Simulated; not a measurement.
# TmPt2, PBE: a self-consistent calculation at fixed positions

Program: an electronic-structure code (development build), plane waves with its own PAW datasets. The cell is a crystal's, with a point defect. It was generated, and needn't be a real material.

## Input

Lengths are in Å, energies in eV and positions fractional. Keys for the starting density, mixing and convergence are left out.

```yaml
crystal:
  lattice:
    - [4.027144, -0.004577, 0.013682]
    - [-0.004577, 3.927474, 0.034559]
    - [0.013682, 0.034559, 3.992254]
  atoms:
    - { symbol: Tm, position: [0.04634, 0.974234, 0.996891] }
    - { symbol: Pt, position: [0.007057, 0.526923, 0.511333] }
    - { symbol: Pt, position: [0.461898, 0.504263, 0.03516] }
kpoints:
  mp_grid: { grid: [5, 5, 5], shift: [0.0, 0.5, 0.0] }
magnetization:
  spin_polarized: false
scf:
  occupations: { method: fermi_dirac }
  lower_state_search: "off"
hamiltonian:
  pseudopotentials: { kind: paw }
  xc: pbe
basis:
  ecutwfc: 420
```

## Result

- Free energy: -37958.4663 eV per cell, -12652.8221 eV per atom (its zero depends on the PAW datasets)
- Energy extrapolated to zero smearing: -37958.2466 eV per cell
- Valence electrons: 59
- k-points at the start of the run: 63
- Spin: not polarised

Electrons near each atom are the smooth valence density's integral over a sphere (radii in Å: Tm 1.40, Pt 1.40). The spheres may overlap, only waves up to 11 Å⁻¹ are summed, and the values aren't ionic charges.

| Atom | Electrons |
|---|---|
| Tm 1 | 21.19 |
| Pt 2 | 17.06 |
| Pt 3 | 17.10 |

Long-wave Fourier components of the smooth valence density, as its integral over the cell times exp(-iG·r), in electrons:

| h k l | d, Å | Re | Im |
|---|---|---|---|
| 1 0 0 | 4.027 | 17.7 | -9.05 |
| 0 0 1 | 3.992 | 17.7 | -1.61 |
| 0 1 0 | 3.927 | -8.67 | 5.54 |
| 1 0 1 | 2.845 | -5.78 | -3.16 |
| 1 0 -1 | 2.825 | -4.86 | -9.52 |
| 0 1 1 | 2.824 | 14.9 | 2.81 |
| 1 -1 0 | 2.815 | 13.3 | -5.20 |
| 1 1 0 | 2.808 | 15.0 | 2.41 |
| 0 1 -1 | 2.775 | 15.0 | -0.78 |
| 1 1 1 | 2.316 | 28.9 | -3.79 |
| 1 -1 -1 | 2.309 | 26.7 | -0.65 |
| 1 -1 1 | 2.292 | 27.7 | -4.67 |
| 1 1 -1 | 2.278 | 27.8 | 0.22 |
| 2 0 0 | 2.014 | 22.0 | -4.00 |

This state isn't known to be the ground state.
